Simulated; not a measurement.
# Ni4As4O12, PBE +U: a self-consistent calculation at fixed positions

Program: an electronic-structure code (development build), plane waves with its own PAW datasets. The cell is a known structure type with other elements put in, at an estimated volume. It was generated, and needn't be a real material.

## Input

Lengths are in Å, energies in eV and positions fractional. Keys for the starting density, mixing and convergence are left out.

```yaml
crystal:
  lattice:
    - [2.52692248, 4.37675856, 0.0]
    - [-2.52692148, 1.45892353, 5.27104821]
    - [5.05384396, -2.91783503, 5.27104821]
  atoms:
    - { symbol: Ni, position: [0.0, 0.0, 0.0], spin: 2.0 }
    - { symbol: Ni, position: [0.5, 0.5, 0.5], spin: -2.0 }
    - { symbol: Ni, position: [0.0, 0.0, 0.5], spin: 2.0 }
    - { symbol: Ni, position: [0.5, 0.5, 0.0], spin: -2.0 }
    - { symbol: As, position: [0.0, 0.5, 0.25], spin: 0.0 }
    - { symbol: As, position: [0.5, 0.0, 0.75], spin: 0.0 }
    - { symbol: As, position: [0.0, 0.5, 0.75], spin: 0.0 }
    - { symbol: As, position: [0.5, 0.0, 0.25], spin: 0.0 }
    - { symbol: O, position: [0.1382, 0.3618, 0.3882], spin: 0.0 }
    - { symbol: O, position: [0.6382, 0.8618, 0.8882], spin: 0.0 }
    - { symbol: O, position: [0.1382, 0.6382, 0.1118], spin: 0.0 }
    - { symbol: O, position: [0.6382, 0.1382, 0.6118], spin: 0.0 }
    - { symbol: O, position: [0.2236, 0.0, 0.75], spin: 0.0 }
    - { symbol: O, position: [0.7236, 0.5, 0.25], spin: 0.0 }
    - { symbol: O, position: [0.3618, 0.1382, 0.1118], spin: 0.0 }
    - { symbol: O, position: [0.8618, 0.6382, 0.6118], spin: 0.0 }
    - { symbol: O, position: [0.3618, 0.8618, 0.3882], spin: 0.0 }
    - { symbol: O, position: [0.8618, 0.3618, 0.8882], spin: 0.0 }
    - { symbol: O, position: [0.2764, 0.5, 0.75], spin: 0.0 }
    - { symbol: O, position: [0.7764, 0.0, 0.25], spin: 0.0 }
kpoints:
  mp_grid: { grid: [4, 3, 3], shift: [0.0, 0.5, 0.0] }
magnetization:
  spin_polarized: true
scf:
  occupations: { method: fermi_dirac }
hamiltonian:
  pseudopotentials: { kind: paw }
  xc: pbe
  hubbard:
    projectors: all-electron-ortho-atomic
    sites: [{ species: Ni, l: d, u_eff: 5.08 }]
basis:
  ecutwfc: 420
```

## Result

- Free energy: -49539.8146 eV per cell, -2476.9907 eV per atom (its zero depends on the PAW datasets)
- Energy extrapolated to zero smearing: -49539.8062 eV per cell
- Valence electrons: 204
- k-points at the start of the run: 15
- Spin: collinear

Electrons near each atom are the smooth valence density's integral over a sphere (radii in Å: Ni 1.38, As 1.40, O 0.95). The spheres may overlap, only waves up to 11 Å⁻¹ are summed, and the values aren't ionic charges. The spin moments are the program's own, from other spheres that don't overlap.

| Atom | Electrons | Spin moment, μB |
|---|---|---|
| Ni 1 | 17.22 | 0.95 |
| Ni 2 | 17.22 | -0.95 |
| Ni 3 | 17.22 | 0.95 |
| Ni 4 | 17.22 | -0.95 |
| As 5 | 20.46 | 0.00 |
| As 6 | 20.46 | 0.00 |
| As 7 | 20.46 | 0.00 |
| As 8 | 20.46 | 0.00 |
| O 9 | 6.30 | 0.00 |
| O 10 | 6.30 | 0.00 |
| O 11 | 6.30 | 0.00 |
| O 12 | 6.30 | 0.00 |
| O 13 | 6.30 | 0.01 |
| O 14 | 6.30 | -0.01 |
| O 15 | 6.30 | 0.00 |
| O 16 | 6.30 | 0.00 |
| O 17 | 6.30 | 0.00 |
| O 18 | 6.30 | 0.00 |
| O 19 | 6.30 | -0.01 |
| O 20 | 6.30 | 0.01 |

Long-wave Fourier components of the smooth valence density, as its integral over the cell times exp(-iG·r), in electrons:

| h k l | d, Å | Re | Im |
|---|---|---|---|
| 1 0 -1 | 4.218 | -0.06 | 0.00 |
| 1 0 1 | 4.218 | 0.06 | 0.00 |
| 1 1 0 | 3.829 | 1.83 | 0.00 |
| 1 -1 0 | 3.829 | 1.83 | 0.00 |
| 0 0 2 | 3.829 | 1.75 | 0.00 |
| 0 2 0 | 2.934 | 105 | 0.00 |
| 1 -1 -2 | 2.934 | 105 | 0.00 |
| 1 1 2 | 2.934 | 105 | 0.00 |
| 0 2 2 | 2.635 | -35.1 | 0.00 |
| 1 2 1 | 2.563 | 0.22 | 0.00 |
| 1 -2 -1 | 2.563 | -0.22 | 0.00 |
| 2 0 0 | 2.527 | 64.7 | 0.00 |
| 1 1 -2 | 2.527 | 64.3 | 0.00 |
| 1 -1 2 | 2.527 | 64.3 | 0.00 |

This state isn't known to be the ground state.
